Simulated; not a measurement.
# Os2Cl8, r2SCAN: a self-consistent calculation at fixed positions

Program: an electronic-structure code (development build), plane waves with its own PAW datasets. The cell is a slab in vacuum. It was generated, and needn't be a real material.

## Input

Lengths are in Å, energies in eV and positions fractional. Keys for the starting density, mixing and convergence are left out.

```yaml
crystal:
  lattice:
    - [5.110078, 0.0, 0.0]
    - [0.565793, 9.72643, 0.0]
    - [0.0, 0.0, 19.79408147]
  atoms:
    - { symbol: Os, position: [0.000865, 0.628962, 0.49836178] }
    - { symbol: Os, position: [0.464312, 0.139841, 0.49921545] }
    - { symbol: Cl, position: [0.753622, 0.515951, 0.56558994] }
    - { symbol: Cl, position: [0.753223, 0.751762, 0.43212265] }
    - { symbol: Cl, position: [0.748033, 0.257729, 0.43374762] }
    - { symbol: Cl, position: [0.725369, 0.006353, 0.56315571] }
    - { symbol: Cl, position: [0.250513, 0.76195, 0.5613875] }
    - { symbol: Cl, position: [0.24616, 0.502428, 0.43031864] }
    - { symbol: Cl, position: [0.228867, 0.996523, 0.42942129] }
    - { symbol: Cl, position: [0.236142, 0.265367, 0.57057871] }
kpoints:
  mp_grid: { grid: [4, 2, 1], shift: [0.0, 0.0, 0.0] }
magnetization:
  spin_polarized: false
scf:
  occupations: { method: fermi_dirac }
  lower_state_search: "off"
hamiltonian:
  pseudopotentials: { kind: paw }
  xc: r2scan
efield:
  axis: 3
  dipole_correction: true
  amplitude: -0.165
basis:
  ecutwfc: 500
```

## Result

- Free energy: -31465.8718 eV per cell, -3146.5872 eV per atom (its zero depends on the PAW datasets)
- Energy extrapolated to zero smearing: -31465.8478 eV per cell
- Valence electrons: 88
- k-points at the start of the run: 6
- Spin: not polarised

Electrons near each atom are the smooth valence density's integral over a sphere (radii in Å: Os 1.40, Cl 1.28). The spheres may overlap, only waves up to 11 Å⁻¹ are summed, and the values aren't ionic charges.

| Atom | Electrons |
|---|---|
| Os 1 | 15.11 |
| Os 2 | 14.83 |
| Cl 3 | 6.30 |
| Cl 4 | 6.32 |
| Cl 5 | 6.19 |
| Cl 6 | 6.26 |
| Cl 7 | 6.24 |
| Cl 8 | 6.29 |
| Cl 9 | 6.16 |
| Cl 10 | 6.30 |

Long-wave Fourier components of the smooth valence density, as its integral over the cell times exp(-iG·r), in electrons:

| h k l | d, Å | Re | Im |
|---|---|---|---|
| 0 0 1 | 19.794 | -81.7 | -0.74 |
| 0 0 2 | 9.897 | 64.9 | 1.17 |
| 0 1 0 | 9.726 | -1.08 | -0.01 |
| 0 1 1 | 8.729 | 1.37 | -0.10 |
| 0 1 -1 | 8.729 | 0.64 | -0.01 |
| 0 1 2 | 6.937 | -1.32 | 0.23 |
| 0 1 -2 | 6.937 | -0.29 | 0.18 |
| 0 0 3 | 6.598 | -42.5 | -1.10 |
| 0 1 3 | 5.460 | 0.90 | -0.23 |
| 0 1 -3 | 5.460 | 0.19 | -0.45 |
| 1 0 0 | 5.101 | 0.97 | -2.87 |
| 0 0 4 | 4.949 | 20.5 | 0.61 |
| 1 0 1 | 4.940 | -0.95 | 2.16 |
| 1 0 -1 | 4.940 | -0.81 | 3.23 |

This state isn't known to be the ground state.
